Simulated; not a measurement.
# Sr2F2Bi2S4, PBE: a self-consistent calculation at fixed positions

Program: an electronic-structure code (development build), plane waves with its own PAW datasets. The cell is strained, with displaced atoms. It was generated, and needn't be a real material.

## Input

Lengths are in Å, energies in eV and positions fractional. Keys for the starting density, mixing and convergence are left out.

```yaml
crystal:
  lattice:
    - [3.992237, 0.01906, -0.034659]
    - [0.01906, 4.122188, -0.038027]
    - [-0.117376, -0.128783, 13.486026]
  atoms:
    - { symbol: Sr, position: [0.281534, 0.194196, 0.094406] }
    - { symbol: Sr, position: [0.772132, 0.765484, 0.903839] }
    - { symbol: F, position: [0.814859, 0.282818, 0.008385] }
    - { symbol: F, position: [0.235265, 0.770636, 0.009844] }
    - { symbol: Bi, position: [0.271602, 0.290794, 0.623976] }
    - { symbol: Bi, position: [0.79492, 0.692524, 0.36785] }
    - { symbol: S, position: [0.301696, 0.223114, 0.388641] }
    - { symbol: S, position: [0.771545, 0.79286, 0.60236] }
    - { symbol: S, position: [0.243252, 0.26936, 0.826246] }
    - { symbol: S, position: [0.761927, 0.742824, 0.186863] }
kpoints:
  mp_grid: { grid: [5, 5, 2], shift: [0.0, 0.5, 0.0] }
magnetization:
  spin_polarized: false
scf:
  occupations: { method: fermi_dirac }
  lower_state_search: "off"
hamiltonian:
  pseudopotentials: { kind: paw }
  xc: pbe
basis:
  ecutwfc: 420
```

## Result

- Free energy: -37117.5341 eV per cell, -3711.7534 eV per atom (its zero depends on the PAW datasets)
- Energy extrapolated to zero smearing: -37117.5290 eV per cell
- Valence electrons: 88
- k-points at the start of the run: 26
- Spin: not polarised

Electrons near each atom are the smooth valence density's integral over a sphere (radii in Å: Sr 1.40, F 0.96, Bi 1.40, S 1.32). The spheres may overlap, only waves up to 11 Å⁻¹ are summed, and the values aren't ionic charges.

| Atom | Electrons |
|---|---|
| Sr 1 | 8.28 |
| Sr 2 | 8.09 |
| F 3 | 6.76 |
| F 4 | 6.79 |
| Bi 5 | 12.57 |
| Bi 6 | 12.69 |
| S 7 | 5.24 |
| S 8 | 5.23 |
| S 9 | 5.30 |
| S 10 | 5.38 |

Long-wave Fourier components of the smooth valence density, as the integral over the cell of the density times exp(-iG·r), in electrons:

| h k l | d, Å | Re | Im |
|---|---|---|---|
| 0 0 1 | 13.483 | 5.50 | -1.69 |
| 0 0 2 | 6.741 | 14.0 | -0.81 |
| 0 0 3 | 4.494 | 20.7 | 0.27 |
| 0 1 0 | 4.122 | -2.84 | 0.01 |
| 1 0 0 | 3.992 | 3.85 | -0.58 |
| 0 1 -1 | 3.962 | -5.03 | 0.54 |
| 0 1 1 | 3.921 | 13.6 | 0.43 |
| 1 0 -1 | 3.845 | -6.80 | 0.52 |
| 1 0 1 | 3.810 | 11.7 | -1.48 |
| 0 1 -2 | 3.546 | 17.0 | 1.75 |
| 0 1 2 | 3.488 | -14.1 | -3.55 |
| 1 0 -2 | 3.461 | 18.5 | -5.03 |
| 1 0 2 | 3.409 | -14.0 | 2.10 |
| 0 0 4 | 3.371 | -20.4 | -5.01 |

This state isn't known to be the ground state.
